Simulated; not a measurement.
# Ta4O10, r2SCAN: a self-consistent calculation at fixed positions

Program: an electronic-structure code (development build), plane waves with its own PAW datasets. The cell is strained, with displaced atoms. It was generated, and needn't be a real material.

## Input

Lengths are in Å, energies in eV and positions fractional. Keys for the starting density, mixing and convergence are left out.

```yaml
crystal:
  lattice:
    - [6.69741308, 2.47972577, 0.00452432]
    - [6.65881083, -2.37804224, 0.01513403]
    - [1.41453041, 0.0225421, -5.71135604]
  atoms:
    - { symbol: Ta, position: [0.38453398, 0.89411916, 0.74190809] }
    - { symbol: Ta, position: [0.10962285, 0.60990296, 0.76255669] }
    - { symbol: Ta, position: [0.61623876, 0.10396298, 0.26276479] }
    - { symbol: Ta, position: [0.8943272, 0.38516735, 0.23622888] }
    - { symbol: O, position: [0.10526353, 0.89388862, 0.75165945] }
    - { symbol: O, position: [0.89545206, 0.10445843, 0.25132027] }
    - { symbol: O, position: [0.44315774, 0.33495316, 0.00668567] }
    - { symbol: O, position: [0.66104088, 0.56158852, 0.49182794] }
    - { symbol: O, position: [0.56088065, 0.66062079, 0.98701008] }
    - { symbol: O, position: [0.33373238, 0.4442098, 0.51244435] }
    - { symbol: O, position: [0.72812145, 0.87100804, 0.64624426] }
    - { symbol: O, position: [0.13379604, 0.2673611, 0.85467913] }
    - { symbol: O, position: [0.27265133, 0.1324689, 0.35547752] }
    - { symbol: O, position: [0.86355386, 0.73202556, 0.14737839] }
kpoints:
  mp_grid: { grid: [4, 4, 3], shift: [0.0, 0.0, 0.5] }
magnetization:
  spin_polarized: false
scf:
  occupations: { method: gaussian, width: 0.011 }
  lower_state_search: "off"
hamiltonian:
  pseudopotentials: { kind: paw }
  xc: r2scan
basis:
  ecutwfc: 500
```

## Result

- Free energy: -45478.3920 eV per cell, -3248.4566 eV per atom (its zero depends on the PAW datasets)
- Energy extrapolated to zero smearing: -45478.3920 eV per cell
- Valence electrons: 112
- k-points at the start of the run: 26
- Spin: not polarised

Electrons near each atom are the smooth valence density's integral over a sphere (radii in Å: Ta 1.40, O 0.95). The spheres may overlap, only waves up to 11 Å⁻¹ are summed, and the values aren't ionic charges.

| Atom | Electrons |
|---|---|
| Ta 1 | 11.95 |
| Ta 2 | 11.91 |
| Ta 3 | 11.79 |
| Ta 4 | 11.73 |
| O 5 | 5.76 |
| O 6 | 5.76 |
| O 7 | 5.84 |
| O 8 | 5.84 |
| O 9 | 5.88 |
| O 10 | 5.89 |
| O 11 | 5.75 |
| O 12 | 5.80 |
| O 13 | 5.75 |
| O 14 | 5.79 |

Long-wave Fourier components of the smooth valence density, as its integral over the cell times exp(-iG·r), in electrons:

| h k l | d, Å | Re | Im |
|---|---|---|---|
| 1 1 0 | 6.484 | -11.1 | 0.04 |
| 0 0 1 | 5.713 | 0.29 | 0.42 |
| 1 1 1 | 4.908 | 0.06 | -0.22 |
| 1 0 0 | 4.570 | -0.85 | -0.06 |
| 0 1 0 | 4.528 | -0.42 | -0.04 |
| 1 1 -1 | 3.854 | 0.06 | -0.56 |
| 1 0 1 | 3.733 | 27.0 | -0.34 |
| 0 1 1 | 3.694 | -26.2 | -0.47 |
| 1 0 -1 | 3.424 | -21.0 | 0.38 |
| 0 1 -1 | 3.419 | 20.2 | 0.24 |
| 2 1 0 | 3.252 | 2.26 | -0.07 |
| 2 2 0 | 3.242 | -27.4 | -0.13 |
| 1 2 0 | 3.207 | 2.02 | 0.22 |
| 2 2 1 | 3.163 | -0.20 | -0.51 |

This state isn't known to be the ground state.
